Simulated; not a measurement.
# Fe2O6La2, PBE +U: a self-consistent calculation at fixed positions

Program: an electronic-structure code (development build), plane waves with its own PAW datasets. The cell is a known structure type with other elements put in, at an estimated volume. It was generated, and needn't be a real material.

## Input

Lengths are in Å, energies in eV and positions fractional. Keys for the starting density, mixing and convergence are left out.

```yaml
crystal:
  lattice:
    - [4.0081384, 0.0, 0.0]
    - [0.0, 4.0081384, 0.0]
    - [0.0, 0.0, 8.01627679]
  atoms:
    - { symbol: Fe, position: [0.0, 0.0, 0.0], spin: 5.0 }
    - { symbol: Fe, position: [0.0, 0.0, 0.5], spin: 5.0 }
    - { symbol: O, position: [0.5, 0.0, 0.0] }
    - { symbol: O, position: [0.5, 0.0, 0.5] }
    - { symbol: O, position: [0.0, 0.5, 0.0] }
    - { symbol: O, position: [0.0, 0.5, 0.5] }
    - { symbol: O, position: [0.0, 0.0, 0.25] }
    - { symbol: O, position: [0.0, 0.0, 0.75] }
    - { symbol: La, position: [0.5, 0.5, 0.25] }
    - { symbol: La, position: [0.5, 0.5, 0.75] }
kpoints:
  mp_grid: { grid: [5, 5, 3], shift: [0.5, 0.5, 0.0] }
magnetization:
  spin_polarized: true
scf:
  occupations: { method: gaussian, width: 0.033 }
hamiltonian:
  pseudopotentials: { kind: paw }
  xc: pbe
  hubbard:
    projectors: all-electron-ortho-atomic
    sites: [{ species: Fe, l: d, u_eff: 4.81 }]
basis:
  ecutwfc: 420
```

## Result

- Free energy: -24869.6948 eV per cell, -2486.9695 eV per atom (its zero depends on the PAW datasets)
- Energy extrapolated to zero smearing: -24869.6948 eV per cell
- Valence electrons: 90
- k-points at the start of the run: 38 (the crystal's symmetry wasn't imposed)
- Spin: collinear
- Total spin moment of the cell: about 0.0 μB

Electrons near each atom are the smooth valence density's integral over a sphere (radii in Å: Fe 1.40, O 0.95, La 1.40). The spheres may overlap, only waves up to 11 Å⁻¹ are summed, and the values aren't ionic charges. The spin moments are the program's own, from other spheres that don't overlap.

| Atom | Electrons | Spin moment, μB |
|---|---|---|
| Fe 1 | 15.91 | -3.94 |
| Fe 2 | 15.91 | 3.94 |
| O 3 | 5.69 | -0.18 |
| O 4 | 5.69 | 0.18 |
| O 5 | 5.69 | -0.18 |
| O 6 | 5.69 | 0.18 |
| O 7 | 5.68 | 0.00 |
| O 8 | 5.68 | 0.00 |
| La 9 | 8.00 | 0.00 |
| La 10 | 8.00 | 0.00 |

Long-wave Fourier components of the smooth valence density, as the integral over the cell of the density times exp(-iG·r), in electrons:

| h k l | d, Å | Re | Im |
|---|---|---|---|
| 0 1 0 | 4.008 | 24.1 | 0.00 |
| 1 0 0 | 4.008 | 24.1 | 0.00 |
| 0 0 2 | 4.008 | 24.1 | 0.00 |
| 1 1 0 | 2.834 | 20.0 | 0.00 |
| 1 -1 0 | 2.834 | 20.0 | 0.00 |
| 0 1 2 | 2.834 | 20.0 | 0.00 |
| 0 1 -2 | 2.834 | 20.0 | 0.00 |
| 1 0 2 | 2.834 | 20.0 | 0.00 |
| 1 0 -2 | 2.834 | 20.0 | 0.00 |
| 1 1 2 | 2.314 | -7.58 | 0.00 |
| 1 1 -2 | 2.314 | -7.58 | 0.00 |
| 1 -1 2 | 2.314 | -7.58 | 0.00 |
| 1 -1 -2 | 2.314 | -7.58 | 0.00 |
| 0 2 0 | 2.004 | 37.7 | 0.00 |

This state isn't known to be the ground state.
